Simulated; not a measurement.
# Si2Ba6, PBE: a self-consistent calculation at fixed positions

Program: an electronic-structure code (development build), plane waves with its own PAW datasets. The cell is a known structure type with other elements put in, then strained and with its atoms displaced. It was generated, and needn't be a real material.

## Input

Lengths are in Å, energies in eV and positions fractional. Keys for the starting density, mixing and convergence are left out.

```yaml
crystal:
  lattice:
    - [3.024213, 5.208861, 0.00665]
    - [-2.987242, 5.187516, -0.019386]
    - [0.046074, -0.013013, 10.685815]
  atoms:
    - { symbol: Si, position: [0.323731, 0.364911, 0.234275] }
    - { symbol: Si, position: [0.644462, 0.684123, 0.793609] }
    - { symbol: Ba, position: [0.938493, 0.013213, 0.24481] }
    - { symbol: Ba, position: [0.993236, 0.004569, 0.795126] }
    - { symbol: Ba, position: [0.355273, 0.286374, 0.585063] }
    - { symbol: Ba, position: [0.801242, 0.583486, 0.069255] }
    - { symbol: Ba, position: [0.311148, 0.383405, 0.898376] }
    - { symbol: Ba, position: [0.648177, 0.659508, 0.406364] }
kpoints:
  mp_grid: { grid: [4, 4, 2], shift: [0.5, 0.0, 0.5] }
magnetization:
  spin_polarized: false
scf:
  occupations: { method: fermi_dirac }
  lower_state_search: "off"
hamiltonian:
  pseudopotentials: { kind: paw }
  xc: pbe
basis:
  ecutwfc: 420
```

## Result

- Free energy: -36968.3856 eV per cell, -4621.0482 eV per atom (its zero depends on the PAW datasets)
- Energy extrapolated to zero smearing: -36968.2299 eV per cell
- Valence electrons: 68
- k-points at the start of the run: 16
- Spin: not polarised

Electrons near each atom are the smooth valence density's integral over a sphere (radii in Å: Si 1.40, Ba 1.40). The spheres may overlap, only waves up to 11 Å⁻¹ are summed, and the values aren't ionic charges.

| Atom | Electrons |
|---|---|
| Si 1 | 2.96 |
| Si 2 | 2.98 |
| Ba 3 | 7.41 |
| Ba 4 | 7.41 |
| Ba 5 | 7.38 |
| Ba 6 | 7.47 |
| Ba 7 | 7.46 |
| Ba 8 | 7.37 |

Long-wave Fourier components of the smooth valence density, as its integral over the cell times exp(-iG·r), in electrons:

| h k l | d, Å | Re | Im |
|---|---|---|---|
| 0 0 1 | 10.685 | 4.40 | 0.68 |
| 0 0 2 | 5.343 | -5.51 | 5.71 |
| 1 0 0 | 5.220 | 1.49 | 2.74 |
| 1 1 0 | 5.198 | -3.08 | 3.06 |
| 0 1 0 | 5.188 | -5.43 | -2.23 |
| 1 0 1 | 4.702 | 16.2 | -1.00 |
| 0 1 -1 | 4.683 | -8.07 | -0.35 |
| 1 1 -1 | 4.679 | 4.97 | 1.53 |
| 1 0 -1 | 4.679 | -1.27 | 3.49 |
| 1 1 1 | 4.670 | -3.66 | 1.07 |
| 0 1 1 | 4.651 | 1.81 | 1.85 |
| 1 0 2 | 3.745 | -8.80 | -1.40 |
| 0 1 -2 | 3.738 | -8.02 | -0.02 |
| 1 1 -2 | 3.730 | -13.6 | -6.57 |

This state isn't known to be the ground state.
